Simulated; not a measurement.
# VBr2, PBE0: a self-consistent calculation at fixed positions

Program: an electronic-structure code (development build), plane waves with its own PAW datasets. The cell is a known structure type with other elements put in, at an estimated volume. It was generated, and needn't be a real material.

## Input

Lengths are in Å, energies in eV and positions fractional. Keys for the starting density, mixing and convergence are left out.

```yaml
crystal:
  lattice:
    - [1.867171, 3.234033, 0.0]
    - [-1.867171, 3.234033, 0.0]
    - [0.0, 0.0, 6.047559]
  atoms:
    - { symbol: V, position: [0.0, 0.0, 0.0] }
    - { symbol: Br, position: [0.3333, 0.3334, 0.25] }
    - { symbol: Br, position: [0.6667, 0.6666, 0.75] }
kpoints:
  mp_grid: { grid: [4, 4, 2], shift: [0, 0, 0] }
magnetization:
  spin_polarized: false
scf:
  occupations: { method: fermi_dirac }
hamiltonian:
  pseudopotentials: { kind: paw }
  xc: pbe0
basis:
  ecutwfc: 420
```

## Result

The hybrid ran on the mesh above. Its free energy and density were then corrected to a 6×6×3 mesh, by adding the change that a PBE run showed between the two meshes.

- Free energy: -8482.6357 eV per cell, -2827.5452 eV per atom (its zero depends on the PAW datasets)
- Valence electrons: 27
- k-points at the start of the run: 14
- Spin: not polarised

Electrons near each atom are the smooth valence density's integral over a sphere (radii in Å: V 1.40, Br 1.40). The spheres may overlap, only waves up to 11 Å⁻¹ are summed, and the values aren't ionic charges.

| Atom | Electrons |
|---|---|
| V 1 | 11.86 |
| Br 2 | 6.17 |
| Br 3 | 6.17 |

Long-wave Fourier components of the smooth valence density, as its integral over the cell times exp(-iG·r), in electrons:

| h k l | d, Å | Re | Im |
|---|---|---|---|
| 0 0 1 | 6.048 | 11.3 | 0.00 |
| 0 1 0 | 3.234 | 5.39 | 0.00 |
| 1 1 0 | 3.234 | 5.45 | 0.00 |
| 1 0 0 | 3.234 | 5.45 | 0.00 |
| 0 0 2 | 3.024 | 2.61 | 0.00 |
| 0 1 1 | 2.852 | 3.45 | 0.00 |
| 0 1 -1 | 2.852 | 12.4 | 0.00 |
| 1 1 1 | 2.852 | 12.4 | 0.00 |
| 1 1 -1 | 2.852 | 3.55 | 0.00 |
| 1 0 1 | 2.852 | 3.55 | 0.00 |
| 1 0 -1 | 2.852 | 12.4 | 0.00 |
| 0 1 2 | 2.209 | 7.55 | 0.00 |
| 0 1 -2 | 2.209 | 7.71 | 0.00 |
| 1 1 2 | 2.209 | 7.66 | 0.00 |

A later search on this cell and these settings reached a state 110 meV per atom lower, so the state above isn't the ground state.
